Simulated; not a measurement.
# TlAlI4, r2SCAN with spin-orbit coupling: a self-consistent calculation at fixed positions

Program: an electronic-structure code (development build), plane waves with its own PAW datasets. The cell is a known structure type with other elements put in, at an estimated volume. It was generated, and needn't be a real material.

## Input

Lengths are in Å, energies in eV and positions fractional. Keys for the starting density, mixing and convergence are left out.

```yaml
crystal:
  lattice:
    - [5.017024, 0.0, 0.0]
    - [0.0, 5.017024, 0.0]
    - [0.0, 0.0, 8.827889]
  atoms:
    - { symbol: Tl, position: [0.5, 0.5, 0.5] }
    - { symbol: Al, position: [0.0, 0.0, 0.0] }
    - { symbol: I, position: [0.5, 0.0, 0.0] }
    - { symbol: I, position: [0.0, 0.5, 0.0] }
    - { symbol: I, position: [0.0, 0.0, 0.2728] }
    - { symbol: I, position: [0.0, 0.0, 0.7272] }
kpoints:
  mp_grid: { grid: [4, 4, 2], shift: [0.0, 0.0, 0.5] }
magnetization:
  noncollinear: true
  spin_orbit: true
scf:
  occupations: { method: fermi_dirac }
hamiltonian:
  pseudopotentials: { kind: paw_fr }
  xc: r2scan
basis:
  ecutwfc: 500
```

## Result

- Free energy: -42030.3296 eV per cell, -7005.0549 eV per atom (its zero depends on the PAW datasets)
- Energy extrapolated to zero smearing: -42030.3275 eV per cell
- Valence electrons: 84
- k-points at the start of the run: 6
- Spin: spinor wavefunctions, with every site's spin moment under 0.01 μB

Electrons near each atom are the smooth valence density's integral over a sphere (radii in Å: Tl 1.40, Al 1.40, I 1.40). The spheres may overlap, only waves up to 11 Å⁻¹ are summed, and the values aren't ionic charges.

| Atom | Electrons |
|---|---|
| Tl 1 | 11.06 |
| Al 2 | 2.82 |
| I 3 | 15.36 |
| I 4 | 15.36 |
| I 5 | 15.23 |
| I 6 | 15.23 |

Long-wave Fourier components of the smooth valence density, as its integral over the cell times exp(-iG·r), in electrons:

| h k l | d, Å | Re | Im |
|---|---|---|---|
| 0 0 1 | 8.828 | 17.9 | 0.00 |
| 0 1 0 | 5.017 | 19.3 | 0.00 |
| 1 0 0 | 5.017 | 19.3 | 0.00 |
| 0 0 2 | 4.414 | 11.5 | 0.00 |
| 0 1 1 | 4.362 | 6.69 | 0.00 |
| 0 1 -1 | 4.362 | 6.69 | 0.00 |
| 1 0 1 | 4.362 | 6.69 | 0.00 |
| 1 0 -1 | 4.362 | 6.69 | 0.00 |
| 1 1 0 | 3.548 | 8.70 | 0.00 |
| 1 -1 0 | 3.548 | 8.70 | 0.00 |
| 0 1 2 | 3.314 | -28.1 | 0.00 |
| 0 1 -2 | 3.314 | -28.1 | 0.00 |
| 1 0 2 | 3.314 | -28.1 | 0.00 |
| 1 0 -2 | 3.314 | -28.1 | 0.00 |

This state isn't known to be the ground state.
